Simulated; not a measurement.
# RbClO3, a composed functional: a self-consistent calculation at fixed positions

Program: an electronic-structure code (development build), plane waves with its own PAW datasets. The cell is a known structure type with other elements put in, at an estimated volume. It was generated, and needn't be a real material.

## Input

Lengths are in Å, energies in eV and positions fractional. Keys for the starting density, mixing and convergence are left out.

```yaml
crystal:
  lattice:
    - [3.182638, 1.837498, 2.726179]
    - [-3.182638, 1.837498, 2.726179]
    - [0.0, -3.674996, 2.726179]
  atoms:
    - { symbol: Rb, position: [0.0, 0.0, 0.0] }
    - { symbol: Cl, position: [0.4652, 0.4652, 0.4652] }
    - { symbol: O, position: [0.5216, 0.1505, 0.5216] }
    - { symbol: O, position: [0.5216, 0.5216, 0.1505] }
    - { symbol: O, position: [0.1505, 0.5216, 0.5216] }
kpoints:
  mp_grid: { grid: [2, 2, 2], shift: [0, 0, 0] }
magnetization:
  spin_polarized: false
scf:
  occupations: { method: fermi_dirac, width: 0.1126 }
hamiltonian:
  pseudopotentials: { kind: paw }
  xc:
    exchange: pbe
    correlation: pbe
    exx: { coeff: 0.231, omega: 0.155 }
basis:
  ecutwfc: 420
```

## Result

The hybrid ran on the mesh above. Its free energy and density were then corrected to a 4×4×4 mesh, by adding the change that a PBE run showed between the two meshes.

- Free energy: -6047.1742 eV per cell, -1209.4348 eV per atom (its zero depends on the PAW datasets)
- Valence electrons: 34
- k-points at the start of the run: 4
- Spin: not polarised

Electrons near each atom are the smooth valence density's integral over a sphere (radii in Å: Rb 1.40, Cl 1.28, O 0.95). The spheres may overlap, only waves up to 11 Å⁻¹ are summed, and the values aren't ionic charges.

| Atom | Electrons |
|---|---|
| Rb 1 | 7.43 |
| Cl 2 | 9.27 |
| O 3 | 5.94 |
| O 4 | 5.94 |
| O 5 | 5.94 |

Long-wave Fourier components of the smooth valence density, as its integral over the cell times exp(-iG·r), in electrons:

| h k l | d, Å | Re | Im |
|---|---|---|---|
| 1 0 0 | 4.571 | -6.02 | -3.88 |
| 0 0 1 | 4.571 | -6.02 | -3.88 |
| 0 1 0 | 4.571 | -6.02 | -3.88 |
| 1 0 1 | 3.284 | 7.94 | 8.43 |
| 0 1 1 | 3.284 | 7.94 | 8.43 |
| 1 1 0 | 3.284 | 7.94 | 8.43 |
| 1 0 -1 | 3.183 | 6.05 | 0.00 |
| 1 -1 0 | 3.183 | 6.05 | 0.00 |
| 0 1 -1 | 3.183 | 6.05 | 0.00 |
| 1 1 1 | 2.726 | 5.81 | -13.2 |
| 1 -1 1 | 2.612 | 8.84 | -4.50 |
| 1 -1 -1 | 2.612 | 8.84 | 4.50 |
| 1 1 -1 | 2.612 | 8.84 | -4.50 |
| 2 0 0 | 2.285 | 10.1 | -4.70 |

This state isn't known to be the ground state.
